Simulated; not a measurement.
# NCH, r2SCAN: a self-consistent calculation at fixed positions

Program: an electronic-structure code (development build), plane waves with its own PAW datasets. The system is an isolated atom, molecule or cluster in a periodic box.

## Input

Lengths are in Å, energies in eV and positions fractional. Keys for the starting density, mixing and convergence are left out.

```yaml
crystal:
  lattice:
    - [10.360504, 0.0, 0.0]
    - [0.0, 11.456509, 0.0]
    - [0.0, 0.0, 10.45164]
  atoms:
    - { symbol: "N", position: [0.54206798, 0.565148552, 0.440771815], spin: 1.0 }
    - { symbol: C, position: [0.45793202, 0.509319102, 0.511253315], spin: 1.0 }
    - { symbol: H, position: [0.486535788, 0.434851448, 0.559228185] }
kpoints:
  mp_grid: { grid: [1, 1, 1], shift: [0.0, 0.0, 0.0] }
magnetization:
  spin_polarized: true
scf:
  occupations: { method: gaussian, width: 0.1053 }
hamiltonian:
  pseudopotentials: { kind: paw }
  xc: r2scan
basis:
  ecutwfc: 500
```

## Result

- Free energy: -649.2210 eV per cell, -216.4070 eV per atom (its zero depends on the PAW datasets)
- Energy extrapolated to zero smearing: -649.2210 eV per cell
- Valence electrons: 10
- k-points at the start of the run: 1
- Spin: collinear, with every site's spin moment under 0.01 μB

Electrons near each atom are the smooth valence density's integral over a sphere (radii in Å: N 1.02, C 1.06, H 0.66). The spheres may overlap, only waves up to 11 Å⁻¹ are summed, and the values aren't ionic charges.

| Atom | Electrons |
|---|---|
| N 1 | 4.82 |
| C 2 | 4.33 |
| H 3 | 0.88 |

Long-wave Fourier components of the smooth valence density, as its integral over the cell times exp(-iG·r), in electrons:

| h k l | d, Å | Re | Im |
|---|---|---|---|
| 0 1 0 | 11.457 | -9.15 | 1.93 |
| 0 0 1 | 10.452 | -9.15 | -1.28 |
| 1 0 0 | 10.361 | -9.25 | 0.24 |
| 0 1 1 | 7.721 | 9.18 | -0.63 |
| 0 1 -1 | 7.721 | 7.59 | -2.84 |
| 1 1 0 | 7.684 | 7.97 | -1.91 |
| 1 -1 0 | 7.684 | 8.96 | 1.63 |
| 1 0 1 | 7.358 | 9.03 | 1.01 |
| 1 0 -1 | 7.358 | 7.91 | -1.33 |
| 1 1 1 | 6.191 | -8.57 | 0.82 |
| 1 1 -1 | 6.191 | -6.10 | 2.50 |
| 1 -1 1 | 6.191 | -7.96 | -2.71 |
| 1 -1 -1 | 6.191 | -8.44 | -0.33 |
| 0 2 0 | 5.728 | 6.95 | -3.19 |

This state isn't known to be the ground state.
